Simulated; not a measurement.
# F2Mo6S6, PBE: a self-consistent calculation at fixed positions

Program: an electronic-structure code (development build), plane waves with its own PAW datasets. The cell is a slab in vacuum. It was generated, and needn't be a real material.

## Input

Lengths are in Å, energies in eV and positions fractional. Keys for the starting density, mixing and convergence are left out.

```yaml
crystal:
  lattice:
    - [8.12514, 0.0, 0.0]
    - [-0.682314, 6.036029, 0.0]
    - [0.0, 0.0, 20.13310235]
  atoms:
    - { symbol: F, position: [0.922673, 0.185313, 0.49791266] }
    - { symbol: F, position: [0.555106, 0.818322, 0.49726422] }
    - { symbol: Mo, position: [0.133057, 0.429277, 0.56826045] }
    - { symbol: Mo, position: [0.219613, 0.22438, 0.46821224] }
    - { symbol: Mo, position: [0.058935, 0.556857, 0.45617666] }
    - { symbol: Mo, position: [0.365286, 0.588116, 0.42677864] }
    - { symbol: Mo, position: [0.262481, 0.790231, 0.53163158] }
    - { symbol: Mo, position: [0.423783, 0.448009, 0.54158174] }
    - { symbol: S, position: [0.291625, 0.145115, 0.57018434] }
    - { symbol: S, position: [0.667212, 0.390026, 0.59234922] }
    - { symbol: S, position: [0.995551, 0.722733, 0.55277519] }
    - { symbol: S, position: [0.205614, 0.8657, 0.4245156] }
    - { symbol: S, position: [0.824658, 0.632965, 0.40765078] }
    - { symbol: S, position: [0.493105, 0.276933, 0.44528714] }
kpoints:
  mp_grid: { grid: [3, 3, 1], shift: [0.5, 0.5, 0.0] }
magnetization:
  spin_polarized: false
scf:
  occupations: { method: fermi_dirac }
hamiltonian:
  pseudopotentials: { kind: paw }
  xc: pbe
basis:
  ecutwfc: 420
efield:
  axis: 3
  dipole_correction: true
```

## Result

- Free energy: -36758.7130 eV per cell, -2625.6224 eV per atom (its zero depends on the PAW datasets)
- Energy extrapolated to zero smearing: -36758.5063 eV per cell
- Valence electrons: 134
- k-points at the start of the run: 5
- Spin: not polarised

Electrons near each atom are the smooth valence density's integral over a sphere (radii in Å: F 0.96, Mo 1.40, S 1.32). The spheres may overlap, only waves up to 11 Å⁻¹ are summed, and the values aren't ionic charges.

| Atom | Electrons |
|---|---|
| F 1 | 6.58 |
| F 2 | 6.59 |
| Mo 3 | 13.44 |
| Mo 4 | 13.51 |
| Mo 5 | 13.48 |
| Mo 6 | 13.17 |
| Mo 7 | 13.49 |
| Mo 8 | 13.59 |
| S 9 | 6.23 |
| S 10 | 5.15 |
| S 11 | 5.79 |
| S 12 | 6.03 |
| S 13 | 5.20 |
| S 14 | 5.67 |

Long-wave Fourier components of the smooth valence density, as its integral over the cell times exp(-iG·r), in electrons:

| h k l | d, Å | Re | Im |
|---|---|---|---|
| 0 0 1 | 20.133 | -124 | -1.03 |
| 0 0 2 | 10.067 | 97.2 | 1.60 |
| 1 0 0 | 8.074 | 1.56 | -49.7 |
| 1 0 1 | 7.494 | -1.70 | 46.6 |
| 1 0 -1 | 7.494 | -1.45 | 47.1 |
| 0 0 3 | 6.711 | -62.2 | -1.45 |
| 1 0 2 | 6.298 | 1.59 | -38.4 |
| 1 0 -2 | 6.298 | 1.58 | -39.1 |
| 0 1 0 | 6.036 | -35.3 | 1.45 |
| 0 1 1 | 5.782 | 37.6 | -1.34 |
| 0 1 -1 | 5.782 | 25.4 | -0.93 |
| 0 1 2 | 5.177 | -30.8 | 0.71 |
| 0 1 -2 | 5.177 | -12.2 | -0.05 |
| 1 0 3 | 5.161 | -1.02 | 26.1 |

This state isn't known to be the ground state.
